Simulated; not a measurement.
# K2La2Ti2O8, PBE: a self-consistent calculation at fixed positions

Program: an electronic-structure code (development build), plane waves with its own PAW datasets. The cell is a slab in vacuum. It was generated, and needn't be a real material.

## Input

Lengths are in Å, energies in eV and positions fractional. Keys for the starting density, mixing and convergence are left out.

```yaml
crystal:
  lattice:
    - [3.882823, 0.0, 0.0]
    - [-0.051695, 4.056543, 0.0]
    - [0.0, 0.0, 27.08405462]
  atoms:
    - { symbol: K, position: [0.250282, 0.281876, 0.29344121] }
    - { symbol: K, position: [0.759442, 0.705929, 0.70332197] }
    - { symbol: La, position: [0.219876, 0.238338, 0.44699199] }
    - { symbol: La, position: [0.738758, 0.719277, 0.54869729] }
    - { symbol: Ti, position: [0.735769, 0.789139, 0.36398328] }
    - { symbol: Ti, position: [0.255289, 0.204766, 0.63185473] }
    - { symbol: O, position: [0.762083, 0.223742, 0.37846327] }
    - { symbol: O, position: [0.27157, 0.750782, 0.38434115] }
    - { symbol: O, position: [0.224273, 0.777603, 0.61232204] }
    - { symbol: O, position: [0.740202, 0.230805, 0.61852679] }
    - { symbol: O, position: [0.22105, 0.246965, 0.70655879] }
    - { symbol: O, position: [0.770777, 0.769144, 0.29501257] }
    - { symbol: O, position: [0.211503, 0.247435, 0.53035278] }
    - { symbol: O, position: [0.723136, 0.713056, 0.4673196] }
kpoints:
  mp_grid: { grid: [5, 5, 1], shift: [0.0, 0.0, 0.0] }
magnetization:
  spin_polarized: false
scf:
  occupations: { method: fermi_dirac }
hamiltonian:
  pseudopotentials: { kind: paw }
  xc: pbe
basis:
  ecutwfc: 420
efield:
  axis: 3
  dipole_correction: true
```

## Result

- Free energy: -25134.1006 eV per cell, -1795.2929 eV per atom (its zero depends on the PAW datasets)
- Energy extrapolated to zero smearing: -25134.1005 eV per cell
- Valence electrons: 112
- k-points at the start of the run: 13
- Spin: not polarised

Electrons near each atom are the smooth valence density's integral over a sphere (radii in Å: K 1.40, La 1.40, Ti 1.40, O 0.95). The spheres may overlap, only waves up to 11 Å⁻¹ are summed, and the values aren't ionic charges.

| Atom | Electrons |
|---|---|
| K 1 | 7.86 |
| K 2 | 7.87 |
| La 3 | 8.19 |
| La 4 | 8.22 |
| Ti 5 | 11.85 |
| Ti 6 | 11.61 |
| O 7 | 5.71 |
| O 8 | 5.70 |
| O 9 | 5.71 |
| O 10 | 5.70 |
| O 11 | 5.50 |
| O 12 | 5.58 |
| O 13 | 5.60 |
| O 14 | 5.62 |

Long-wave Fourier components of the smooth valence density, as its integral over the cell times exp(-iG·r), in electrons:

| h k l | d, Å | Re | Im |
|---|---|---|---|
| 0 0 1 | 27.084 | -74.2 | -0.76 |
| 0 0 2 | 13.542 | 2.54 | 0.40 |
| 0 0 3 | 9.028 | 32.5 | 0.69 |
| 0 0 4 | 6.771 | -18.1 | -1.30 |
| 0 0 5 | 5.417 | -2.66 | 0.95 |
| 0 0 6 | 4.514 | 1.99 | -0.05 |
| 0 1 0 | 4.056 | 2.95 | -0.25 |
| 0 1 1 | 4.012 | 6.97 | -0.71 |
| 0 1 -1 | 4.012 | -11.8 | 0.45 |
| 0 1 2 | 3.886 | -12.7 | 0.60 |
| 0 1 -2 | 3.886 | 12.5 | 0.56 |
| 1 0 0 | 3.882 | 2.17 | 0.29 |
| 0 0 7 | 3.869 | 2.01 | -0.94 |
| 1 0 1 | 3.843 | 8.15 | 1.43 |

This state isn't known to be the ground state.
